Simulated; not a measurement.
# Dy2Ag4In2, PBE: a self-consistent calculation at fixed positions

Program: an electronic-structure code (development build), plane waves with its own PAW datasets. The cell is disordered. It was generated, and needn't be a real material.

## Input

Lengths are in Å, energies in eV and positions fractional. Keys for the starting density, mixing and convergence are left out.

```yaml
crystal:
  lattice:
    - [3.821201, 0.943379, 0.858595]
    - [-2.60741, 5.474904, -2.159742]
    - [-0.868012, -1.011655, 7.090325]
  atoms:
    - { symbol: Dy, position: [0.595423, 0.427547, 0.738364] }
    - { symbol: Dy, position: [0.05898, 0.388803, 0.037943] }
    - { symbol: Ag, position: [0.383173, 0.561911, 0.445221] }
    - { symbol: Ag, position: [0.999012, 0.885657, 0.989766] }
    - { symbol: Ag, position: [0.187127, 0.074086, 0.385038] }
    - { symbol: Ag, position: [0.587409, 0.807592, 0.245807] }
    - { symbol: In, position: [0.526053, 0.925872, 0.781144] }
    - { symbol: In, position: [0.782782, 0.288105, 0.345462] }
kpoints:
  mp_grid: { grid: [5, 3, 3], shift: [0.5, 0.0, 0.5] }
magnetization:
  spin_polarized: false
scf:
  occupations: { method: fermi_dirac }
  lower_state_search: "off"
hamiltonian:
  pseudopotentials: { kind: paw }
  xc: pbe
basis:
  ecutwfc: 420
```

## Result

- Free energy: -62757.4696 eV per cell, -7844.6837 eV per atom (its zero depends on the PAW datasets)
- Energy extrapolated to zero smearing: -62756.7299 eV per cell
- Valence electrons: 142
- k-points at the start of the run: 23
- Spin: not polarised

Electrons near each atom are the smooth valence density's integral over a sphere (radii in Å: Dy 1.40, Ag 1.40, In 1.40). The spheres may overlap, only waves up to 11 Å⁻¹ are summed, and the values aren't ionic charges.

| Atom | Electrons |
|---|---|
| Dy 1 | 18.12 |
| Dy 2 | 18.11 |
| Ag 3 | 18.45 |
| Ag 4 | 18.35 |
| Ag 5 | 18.44 |
| Ag 6 | 18.39 |
| In 7 | 11.66 |
| In 8 | 12.05 |

Long-wave Fourier components of the smooth valence density, as its integral over the cell times exp(-iG·r), in electrons:

| h k l | d, Å | Re | Im |
|---|---|---|---|
| 0 0 1 | 6.605 | 0.23 | -18.1 |
| 0 1 0 | 5.707 | -3.34 | 1.33 |
| 0 1 -1 | 5.548 | 4.31 | 18.1 |
| 1 0 0 | 3.890 | -8.71 | -2.15 |
| 1 -1 0 | 3.676 | 14.7 | 13.2 |
| 0 1 1 | 3.657 | 10.2 | -2.55 |
| 1 -1 1 | 3.551 | 15.9 | -1.93 |
| 0 1 -2 | 3.533 | -10.0 | -16.2 |
| 1 0 -1 | 3.420 | 37.6 | 20.1 |
| 0 0 2 | 3.302 | 0.14 | 25.5 |
| 1 0 1 | 3.287 | 21.4 | -2.55 |
| 0 2 -1 | 3.109 | 5.91 | 20.9 |
| 1 -1 -1 | 2.955 | -26.2 | 2.16 |
| 1 1 -1 | 2.913 | -4.17 | 1.07 |

This state isn't known to be the ground state.
